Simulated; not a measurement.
# In2Er2, PBE: a self-consistent calculation at fixed positions

Program: an electronic-structure code (development build), plane waves with its own PAW datasets. The cell is strained, with displaced atoms. It was generated, and needn't be a real material.

## Input

Lengths are in Å, energies in eV and positions fractional. Keys for the starting density, mixing and convergence are left out.

```yaml
crystal:
  lattice:
    - [7.44269, 0.005613, -0.000621]
    - [0.002806, 3.666313, 0.000928]
    - [-0.000311, 0.000928, 3.690405]
  atoms:
    - { symbol: In, position: [0.265247, 0.445004, 0.535205] }
    - { symbol: In, position: [0.764097, 0.453952, 0.494044] }
    - { symbol: Er, position: [0.025048, 0.029109, 0.025512], spin: 3.0 }
    - { symbol: Er, position: [0.501452, 0.01312, 0.017779], spin: 3.0 }
kpoints:
  mp_grid: { grid: [3, 5, 5], shift: [0.5, 0.5, 0.0] }
magnetization:
  spin_polarized: true
scf:
  occupations: { method: fermi_dirac }
hamiltonian:
  pseudopotentials: { kind: paw }
  xc: pbe
basis:
  ecutwfc: 420
```

## Result

- Free energy: -35371.8327 eV per cell, -8842.9582 eV per atom (its zero depends on the PAW datasets)
- Energy extrapolated to zero smearing: -35371.6791 eV per cell
- Valence electrons: 70
- k-points at the start of the run: 38
- Spin: collinear
- Total spin moment of the cell: about 5.1 μB

Electrons near each atom are the smooth valence density's integral over a sphere (radii in Å: In 1.40, Er 1.40). The spheres may overlap, only waves up to 11 Å⁻¹ are summed, and the values aren't ionic charges. The spin moments are the program's own, from other spheres that don't overlap.

| Atom | Electrons | Spin moment, μB |
|---|---|---|
| In 1 | 11.65 | 0.00 |
| In 2 | 11.56 | 0.00 |
| Er 3 | 19.99 | 2.49 |
| Er 4 | 19.98 | 2.49 |

Long-wave Fourier components of the smooth valence density, as its integral over the cell times exp(-iG·r), in electrons:

| h k l | d, Å | Re | Im |
|---|---|---|---|
| 1 0 0 | 7.443 | -0.33 | -2.98 |
| 2 0 0 | 3.721 | 14.3 | -2.07 |
| 0 0 1 | 3.690 | 14.6 | -2.80 |
| 0 1 0 | 3.666 | 15.3 | -9.90 |
| 1 0 -1 | 3.307 | -2.00 | -1.53 |
| 1 0 1 | 3.306 | 1.49 | -3.35 |
| 1 1 0 | 3.291 | -1.22 | -3.81 |
| 1 -1 0 | 3.287 | 0.52 | -0.93 |
| 2 0 -1 | 2.621 | 39.1 | -2.00 |
| 2 0 1 | 2.620 | 37.3 | -11.3 |
| 2 1 0 | 2.614 | 37.7 | -5.83 |
| 2 -1 0 | 2.610 | 37.6 | -7.21 |
| 0 1 1 | 2.602 | 37.9 | -3.99 |
| 0 1 -1 | 2.600 | 38.0 | 5.25 |

This state isn't known to be the ground state. An open f shell has many self-consistent states, and a run often ends in a higher one.
